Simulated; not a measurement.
# KCr2Se2, r2SCAN +U: a self-consistent calculation at fixed positions

Program: an electronic-structure code (development build), plane waves with its own PAW datasets. The cell is a known structure type with other elements put in, at an estimated volume. It was generated, and needn't be a real material.

## Input

Lengths are in Å, energies in eV and positions fractional. Keys for the starting density, mixing and convergence are left out.

```yaml
crystal:
  lattice:
    - [-2.779741, 2.793507, 0.0]
    - [2.779741, 0.0, 6.707465]
    - [2.779741, 2.793507, 0.0]
  atoms:
    - { symbol: K, position: [0.5, 0.0, 0.5], spin: 0.0 }
    - { symbol: Cr, position: [0.25, 0.5, 0.25], spin: 3.0 }
    - { symbol: Cr, position: [0.75, 0.5, 0.75], spin: -3.0 }
    - { symbol: Se, position: [0.1428, 0.2856, 0.8572], spin: 0.0 }
    - { symbol: Se, position: [0.8572, 0.7144, 0.1428], spin: 0.0 }
kpoints:
  mp_grid: { grid: [5, 3, 5], shift: [0.0, 0.0, 0.0] }
magnetization:
  spin_polarized: true
scf:
  occupations: { method: cold, width: 0.2655 }
hamiltonian:
  pseudopotentials: { kind: paw }
  xc: r2scan
  hubbard:
    projectors: all-electron-ortho-atomic
    sites: [{ species: Cr, l: d, u_eff: 3.08 }]
    double_counting: amf
basis:
  ecutwfc: 500
```

## Result

- Free energy: -19269.4967 eV per cell, -3853.8993 eV per atom (its zero depends on the PAW datasets)
- Energy extrapolated to zero smearing: -19269.4991 eV per cell
- Valence electrons: 69
- k-points at the start of the run: 38 (the crystal's symmetry wasn't imposed)
- Spin: collinear
- Total spin moment of the cell: about 0.0 μB

Electrons near each atom are the smooth valence density's integral over a sphere (radii in Å: K 1.40, Cr 1.40, Se 1.40). The spheres may overlap, only waves up to 11 Å⁻¹ are summed, and the values aren't ionic charges. The spin moments are the program's own, from other spheres that don't overlap.

| Atom | Electrons | Spin moment, μB |
|---|---|---|
| K 1 | 7.85 | 0.00 |
| Cr 2 | 13.51 | 0.63 |
| Cr 3 | 13.51 | -0.63 |
| Se 4 | 15.38 | 0.00 |
| Se 5 | 15.37 | 0.00 |

Long-wave Fourier components of the smooth valence density, as its integral over the cell times exp(-iG·r), in electrons:

| h k l | d, Å | Re | Im |
|---|---|---|---|
| 0 1 0 | 6.707 | -24.3 | 0.01 |
| 0 0 1 | 3.781 | 9.53 | 0.00 |
| 0 1 1 | 3.781 | 9.53 | 0.00 |
| 1 0 0 | 3.781 | 9.53 | 0.00 |
| 1 -1 0 | 3.781 | 9.53 | 0.00 |
| 0 2 0 | 3.354 | 4.54 | 0.01 |
| 0 1 -1 | 2.957 | -24.4 | -0.01 |
| 0 2 1 | 2.957 | -24.4 | 0.00 |
| 1 1 0 | 2.957 | -24.4 | -0.01 |
| 1 -2 0 | 2.957 | -24.4 | 0.00 |
| 1 0 1 | 2.793 | 7.61 | 0.00 |
| 1 -1 -1 | 2.780 | 7.57 | 0.00 |
| 1 1 1 | 2.579 | 16.9 | -0.02 |
| 1 -1 1 | 2.579 | 16.9 | 0.02 |

This state isn't known to be the ground state.
